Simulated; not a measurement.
# SbI2Li2N2O6, PBE: a self-consistent calculation at fixed positions

Program: an electronic-structure code (development build), plane waves with its own PAW datasets. The cell is a stack of two films. It was generated, and needn't be a real material.

## Input

Lengths are in Å, energies in eV and positions fractional. Keys for the starting density, mixing and convergence are left out.

```yaml
crystal:
  lattice:
    - [4.752613, 0.110371, -0.039976]
    - [0.151999, 6.29298, -0.000558]
    - [-0.068819, -0.000698, 7.883801]
  atoms:
    - { symbol: Sb, position: [0.885854, 0.99916, 0.416998] }
    - { symbol: I, position: [0.470494, 0.3145, 0.257165] }
    - { symbol: I, position: [0.919464, 0.748151, 0.075333] }
    - { symbol: Li, position: [0.712867, 0.683525, 0.846367] }
    - { symbol: Li, position: [0.202689, 0.144919, 0.863358] }
    - { symbol: "N", position: [0.728563, 0.294012, 0.642351] }
    - { symbol: "N", position: [0.221167, 0.780548, 0.650573] }
    - { symbol: O, position: [0.491235, 0.441027, 0.864765] }
    - { symbol: O, position: [0.266605, 0.279039, 0.667265] }
    - { symbol: O, position: [0.98419, 0.44801, 0.845104] }
    - { symbol: O, position: [0.981303, 0.979627, 0.858445] }
    - { symbol: O, position: [0.791157, 0.788201, 0.68489] }
    - { symbol: O, position: [0.506652, 0.936676, 0.849113] }
kpoints:
  mp_grid: { grid: [4, 3, 3], shift: [0.0, 0.5, 0.0] }
magnetization:
  spin_polarized: false
scf:
  occupations: { method: fermi_dirac }
  lower_state_search: "off"
hamiltonian:
  pseudopotentials: { kind: paw }
  xc: pbe
basis:
  ecutwfc: 420
```

## Result

- Free energy: -26060.0683 eV per cell, -2004.6206 eV per atom (its zero depends on the PAW datasets)
- Energy extrapolated to zero smearing: -26059.8459 eV per cell
- Valence electrons: 101
- k-points at the start of the run: 19
- Spin: not polarised

Electrons near each atom are the smooth valence density's integral over a sphere (radii in Å: Sb 1.40, I 1.40, Li 1.40, N 1.02, O 0.95). The spheres may overlap, only waves up to 11 Å⁻¹ are summed, and the values aren't ionic charges.

| Atom | Electrons |
|---|---|
| Sb 1 | 12.66 |
| I 2 | 14.96 |
| I 3 | 14.98 |
| Li 4 | 6.26 |
| Li 5 | 5.30 |
| N 6 | 4.06 |
| N 7 | 4.07 |
| O 8 | 5.21 |
| O 9 | 5.21 |
| O 10 | 5.25 |
| O 11 | 5.40 |
| O 12 | 5.35 |
| O 13 | 5.30 |

Long-wave Fourier components of the smooth valence density, as its integral over the cell times exp(-iG·r), in electrons:

| h k l | d, Å | Re | Im |
|---|---|---|---|
| 0 0 1 | 7.883 | 7.90 | 11.1 |
| 0 1 0 | 6.288 | 7.37 | 0.53 |
| 0 1 1 | 4.917 | -15.7 | 12.8 |
| 0 1 -1 | 4.915 | -2.84 | 12.5 |
| 1 0 0 | 4.748 | 8.07 | 12.6 |
| 1 0 -1 | 4.098 | -0.30 | -4.16 |
| 1 0 1 | 4.037 | 5.55 | 4.60 |
| 0 0 2 | 3.942 | -13.8 | 8.39 |
| 1 1 0 | 3.878 | 0.14 | 28.7 |
| 1 -1 0 | 3.706 | 27.0 | -15.5 |
| 1 1 -1 | 3.499 | -31.7 | 7.91 |
| 1 1 1 | 3.461 | 6.12 | -8.88 |
| 1 -1 -1 | 3.371 | 10.1 | -5.83 |
| 0 1 2 | 3.340 | 18.2 | 23.7 |

This state isn't known to be the ground state.
